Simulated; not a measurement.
# Yb4Au6Sn4, r2SCAN: a self-consistent calculation at fixed positions

Program: an electronic-structure code (development build), plane waves with its own PAW datasets. The cell is disordered. It was generated, and needn't be a real material.

## Input

Lengths are in Å, energies in eV and positions fractional. Keys for the starting density, mixing and convergence are left out.

```yaml
crystal:
  lattice:
    - [8.114167, -0.143659, 0.415139]
    - [-0.617325, 7.970862, 0.333089]
    - [0.32985, -1.282466, 5.017599]
  atoms:
    - { symbol: Yb, position: [0.793534, 0.602135, 0.6985] }
    - { symbol: Yb, position: [0.521675, 0.72614, 0.373824] }
    - { symbol: Yb, position: [0.262044, 0.992656, 0.739632] }
    - { symbol: Yb, position: [0.914236, 0.834471, 0.255919] }
    - { symbol: Au, position: [0.652693, 0.39103, 0.09022] }
    - { symbol: Au, position: [0.90151, 0.054441, 0.871652] }
    - { symbol: Au, position: [0.056568, 0.182305, 0.469151] }
    - { symbol: Au, position: [0.161178, 0.582843, 0.617921] }
    - { symbol: Au, position: [0.98621, 0.388375, 0.938901] }
    - { symbol: Au, position: [0.286822, 0.322228, 0.163244] }
    - { symbol: Sn, position: [0.211128, 0.636467, 0.124714] }
    - { symbol: Sn, position: [0.579313, 0.995692, 0.038092] }
    - { symbol: Sn, position: [0.4393, 0.465624, 0.768358] }
    - { symbol: Sn, position: [0.733074, 0.227124, 0.455546] }
kpoints:
  mp_grid: { grid: [3, 3, 4], shift: [0.5, 0.0, 0.5] }
magnetization:
  spin_polarized: false
scf:
  occupations: { method: fermi_dirac, width: 0.0685 }
  lower_state_search: standard
hamiltonian:
  pseudopotentials: { kind: paw }
  xc: r2scan
basis:
  ecutwfc: 500
```

## Result

- Free energy: -158361.3988 eV per cell, -11311.5285 eV per atom (its zero depends on the PAW datasets)
- Energy extrapolated to zero smearing: -158361.3106 eV per cell
- Valence electrons: 266
- k-points at the start of the run: 18
- Spin: not polarised

Electrons near each atom are the smooth valence density's integral over a sphere (radii in Å: Yb 1.40, Au 1.40, Sn 1.40). The spheres may overlap, only waves up to 11 Å⁻¹ are summed, and the values aren't ionic charges.

| Atom | Electrons |
|---|---|
| Yb 1 | 22.13 |
| Yb 2 | 22.14 |
| Yb 3 | 21.98 |
| Yb 4 | 22.10 |
| Au 5 | 17.97 |
| Au 6 | 18.00 |
| Au 7 | 18.02 |
| Au 8 | 18.04 |
| Au 9 | 18.04 |
| Au 10 | 17.97 |
| Sn 11 | 12.60 |
| Sn 12 | 12.31 |
| Sn 13 | 12.44 |
| Sn 14 | 12.30 |

Long-wave Fourier components of the smooth valence density, as its integral over the cell times exp(-iG·r), in electrons:

| h k l | d, Å | Re | Im |
|---|---|---|---|
| 1 0 0 | 8.050 | 23.7 | 3.36 |
| 0 1 0 | 7.803 | -20.0 | -1.06 |
| 1 -1 0 | 5.809 | 16.8 | 12.8 |
| 1 1 0 | 5.417 | 7.83 | -10.7 |
| 0 0 1 | 5.047 | 6.59 | 5.12 |
| 0 1 -1 | 4.693 | -9.20 | -18.4 |
| 1 0 1 | 4.484 | 6.82 | 21.1 |
| 1 -1 1 | 4.316 | 13.4 | -23.3 |
| 1 0 -1 | 4.095 | -11.0 | -11.2 |
| 2 0 0 | 4.025 | -7.86 | 2.50 |
| 0 2 0 | 3.901 | 10.3 | -6.23 |
| 0 1 1 | 3.894 | 4.37 | -24.4 |
| 1 1 -1 | 3.835 | -33.7 | 27.0 |
| 2 -1 0 | 3.684 | 21.8 | 9.28 |

This state isn't known to be the ground state.
